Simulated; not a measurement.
# I4As4O2, a composed functional: a self-consistent calculation at fixed positions

Program: an electronic-structure code (development build), plane waves with its own PAW datasets. The cell is a known structure type with other elements put in, then strained and with its atoms displaced. It was generated, and needn't be a real material.

## Input

Lengths are in Å, energies in eV and positions fractional. Keys for the starting density, mixing and convergence are left out.

```yaml
crystal:
  lattice:
    - [0.029151, 0.064205, 6.192862]
    - [7.146385, -0.07569, 0.033372]
    - [3.492472, 6.032556, -3.015513]
  atoms:
    - { symbol: I, position: [0.880296, 0.326586, 0.715587] }
    - { symbol: I, position: [0.151658, 0.736456, 0.283594] }
    - { symbol: I, position: [0.631115, 0.98664, 0.292683] }
    - { symbol: I, position: [0.361974, 0.003689, 0.69775] }
    - { symbol: As, position: [0.593689, 0.556511, 0.180784] }
    - { symbol: As, position: [0.459093, 0.426977, 0.840605] }
    - { symbol: As, position: [0.942393, 0.738023, 0.828041] }
    - { symbol: As, position: [0.094244, 0.152914, 0.224677] }
    - { symbol: O, position: [0.285567, 0.509628, 0.983336] }
    - { symbol: O, position: [0.755576, 0.461199, 0.989157] }
kpoints:
  mp_grid: { grid: [3, 3, 3], shift: [0.0, 0.0, 0.0] }
magnetization:
  spin_polarized: false
scf:
  occupations: { method: gaussian, width: 0.1327 }
  lower_state_search: "off"
hamiltonian:
  pseudopotentials: { kind: paw }
  xc: { exchange: slater, correlation: none }
basis:
  ecutwfc: 420
```

## Result

- Free energy: -48713.5191 eV per cell, -4871.3519 eV per atom (its zero depends on the PAW datasets)
- Energy extrapolated to zero smearing: -48713.4864 eV per cell
- Valence electrons: 140
- k-points at the start of the run: 14
- Spin: not polarised

Electrons near each atom are the smooth valence density's integral over a sphere (radii in Å: I 1.40, As 1.40, O 0.95). The spheres may overlap, only waves up to 11 Å⁻¹ are summed, and the values aren't ionic charges.

| Atom | Electrons |
|---|---|
| I 1 | 14.96 |
| I 2 | 14.95 |
| I 3 | 14.94 |
| I 4 | 14.94 |
| As 5 | 13.59 |
| As 6 | 14.09 |
| As 7 | 13.45 |
| As 8 | 13.53 |
| O 9 | 5.49 |
| O 10 | 5.53 |

Long-wave Fourier components of the smooth valence density, as its integral over the cell times exp(-iG·r), in electrons:

| h k l | d, Å | Re | Im |
|---|---|---|---|
| 0 1 0 | 6.224 | -7.31 | 2.52 |
| 0 1 1 | 6.108 | -13.3 | -11.9 |
| 0 0 1 | 6.101 | 17.2 | -1.53 |
| 1 0 0 | 5.569 | -1.71 | -0.86 |
| 1 0 -1 | 5.475 | -1.14 | 1.54 |
| 1 1 0 | 4.702 | 9.05 | -8.39 |
| 1 -1 -1 | 4.657 | 1.32 | 3.89 |
| 1 -1 0 | 3.756 | -1.22 | -13.4 |
| 1 1 1 | 3.727 | 9.81 | -3.14 |
| 1 1 -1 | 3.721 | 9.48 | 12.3 |
| 1 -1 -2 | 3.649 | 3.98 | 3.67 |
| 0 2 1 | 3.572 | -24.0 | -3.29 |
| 0 1 -1 | 3.568 | -35.1 | 12.6 |
| 0 1 2 | 3.502 | -30.8 | -5.14 |

This state isn't known to be the ground state.
